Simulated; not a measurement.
# In4Ni2S7, a composed functional: a self-consistent calculation at fixed positions

Program: an electronic-structure code (development build), plane waves with its own PAW datasets. The cell is a crystal's, with a point defect. It was generated, and needn't be a real material.

## Input

Lengths are in Å, energies in eV and positions fractional. Keys for the starting density, mixing and convergence are left out.

```yaml
crystal:
  lattice:
    - [-0.012784, 5.296259, 5.304722]
    - [5.203091, 0.113794, 5.178144]
    - [5.273042, 5.239633, 0.043842]
  atoms:
    - { symbol: In, position: [0.626021, 0.627572, 0.612408] }
    - { symbol: In, position: [0.132631, 0.624289, 0.630002] }
    - { symbol: In, position: [0.632713, 0.645546, 0.108483] }
    - { symbol: In, position: [0.627459, 0.129044, 0.60932] }
    - { symbol: Ni, position: [0.019473, 0.984297, 0.993674] }
    - { symbol: Ni, position: [0.252374, 0.264364, 0.226101] }
    - { symbol: S, position: [0.373853, 0.391855, 0.371703] }
    - { symbol: S, position: [0.382244, 0.40094, 0.840168] }
    - { symbol: S, position: [0.862251, 0.407013, 0.857191] }
    - { symbol: S, position: [0.848514, 0.363369, 0.390406] }
    - { symbol: S, position: [0.865954, 0.872262, 0.856164] }
    - { symbol: S, position: [0.381671, 0.858136, 0.369619] }
    - { symbol: S, position: [0.858745, 0.875855, 0.39278] }
kpoints:
  mp_grid: { grid: [3, 3, 3], shift: [0.5, 0.0, 0.0] }
magnetization:
  spin_polarized: false
scf:
  occupations: { method: fermi_dirac }
  lower_state_search: "off"
hamiltonian:
  pseudopotentials: { kind: paw }
  xc: { exchange: { pbe: 0.63, slater: 0.37 }, correlation: lda }
total_charge: -2
basis:
  ecutwfc: 420
```

## Result

- Free energy: -40282.7598 eV per cell, -3098.6738 eV per atom (its zero depends on the PAW datasets)
- Energy extrapolated to zero smearing: -40282.6268 eV per cell
- Valence electrons: 132
- k-points at the start of the run: 14
- Spin: not polarised

Electrons near each atom are the smooth valence density's integral over a sphere (radii in Å: In 1.40, Ni 1.38, S 1.32). The spheres may overlap, only waves up to 11 Å⁻¹ are summed, and the values aren't ionic charges.

| Atom | Electrons |
|---|---|
| In 1 | 11.68 |
| In 2 | 11.72 |
| In 3 | 11.64 |
| In 4 | 11.73 |
| Ni 5 | 17.28 |
| Ni 6 | 17.50 |
| S 7 | 5.44 |
| S 8 | 5.56 |
| S 9 | 5.47 |
| S 10 | 5.55 |
| S 11 | 5.55 |
| S 12 | 5.52 |
| S 13 | 5.50 |

Long-wave Fourier components of the smooth valence density, as its integral over the cell times exp(-iG·r), in electrons:

| h k l | d, Å | Re | Im |
|---|---|---|---|
| 1 0 0 | 6.108 | 2.60 | 2.21 |
| 1 1 1 | 6.089 | -6.06 | 4.00 |
| 0 0 1 | 6.020 | -2.44 | -2.16 |
| 0 1 0 | 5.913 | -4.63 | -0.25 |
| 0 1 1 | 5.244 | -0.43 | -3.33 |
| 1 1 0 | 5.217 | 0.33 | 6.15 |
| 1 0 1 | 5.209 | 1.25 | 1.05 |
| 2 1 1 | 3.748 | 33.6 | -2.28 |
| 1 0 -1 | 3.728 | 33.3 | -6.55 |
| 1 1 2 | 3.716 | 26.1 | 2.45 |
| 1 -1 0 | 3.675 | 32.8 | -0.43 |
| 1 2 1 | 3.669 | 26.0 | -1.92 |
| 0 1 -1 | 3.627 | 26.2 | 1.47 |
| 2 1 0 | 3.186 | 29.3 | 18.7 |

This state isn't known to be the ground state.
